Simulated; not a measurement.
# Se4GaCdCu2, PBEsol: a self-consistent calculation at fixed positions

Program: an electronic-structure code (development build), plane waves with its own PAW datasets. The cell is a known structure type with other elements put in, then strained and with its atoms displaced. It was generated, and needn't be a real material.

## Input

Lengths are in Å, energies in eV and positions fractional. Keys for the starting density, mixing and convergence are left out.

```yaml
crystal:
  lattice:
    - [0.028537, 5.773355, -0.031439]
    - [5.85317, 0.028537, -0.098789]
    - [3.037412, 2.931674, -5.75563]
  atoms:
    - { symbol: Se, position: [0.357322, 0.429126, 0.72386] }
    - { symbol: Se, position: [0.558292, 0.124156, 0.296382] }
    - { symbol: Se, position: [0.848951, 0.920436, 0.662814] }
    - { symbol: Se, position: [0.105631, 0.601945, 0.264287] }
    - { symbol: Ga, position: [0.475494, 0.472215, 0.024066] }
    - { symbol: Cd, position: [0.008302, 0.999419, 0.002801] }
    - { symbol: Cu, position: [0.716195, 0.276859, 0.463948] }
    - { symbol: Cu, position: [0.281483, 0.745083, 0.483796] }
kpoints:
  mp_grid: { grid: [4, 4, 3], shift: [0.0, 0.5, 0.5] }
magnetization:
  spin_polarized: false
scf:
  occupations: { method: fermi_dirac }
  lower_state_search: "off"
hamiltonian:
  pseudopotentials: { kind: paw }
  xc: pbesol
basis:
  ecutwfc: 420
```

## Result

- Free energy: -46803.0375 eV per cell, -5850.3797 eV per atom (its zero depends on the PAW datasets)
- Energy extrapolated to zero smearing: -46802.9663 eV per cell
- Valence electrons: 135
- k-points at the start of the run: 24
- Spin: not polarised

Electrons near each atom are the smooth valence density's integral over a sphere (radii in Å: Se 1.40, Ga 1.40, Cd 1.40, Cu 1.40). The spheres may overlap, only waves up to 11 Å⁻¹ are summed, and the values aren't ionic charges.

| Atom | Electrons |
|---|---|
| Se 1 | 15.26 |
| Se 2 | 15.27 |
| Se 3 | 14.92 |
| Se 4 | 15.12 |
| Ga 5 | 11.97 |
| Cd 6 | 18.70 |
| Cu 7 | 18.79 |
| Cu 8 | 18.91 |

Long-wave Fourier components of the smooth valence density, as its integral over the cell times exp(-iG·r), in electrons:

| h k l | d, Å | Re | Im |
|---|---|---|---|
| 0 0 1 | 5.688 | -20.5 | -9.23 |
| 0 1 1 | 5.276 | 0.28 | -1.11 |
| 1 0 1 | 5.170 | 12.1 | -4.56 |
| 0 1 0 | 5.133 | 1.15 | -2.40 |
| 1 0 0 | 5.126 | -3.45 | -5.76 |
| 1 1 1 | 4.129 | -5.05 | -3.04 |
| 1 -1 0 | 4.090 | -6.27 | 2.84 |
| 1 1 2 | 3.392 | 62.7 | -34.6 |
| 1 -1 -1 | 3.346 | 63.6 | -45.0 |
| 1 -1 1 | 3.295 | 34.4 | 42.6 |
| 1 1 0 | 3.293 | 49.4 | 44.7 |
| 0 1 2 | 3.232 | 19.3 | 0.37 |
| 1 0 2 | 3.185 | 3.61 | -3.23 |
| 1 0 -1 | 3.154 | 11.4 | -7.67 |

This state isn't known to be the ground state.
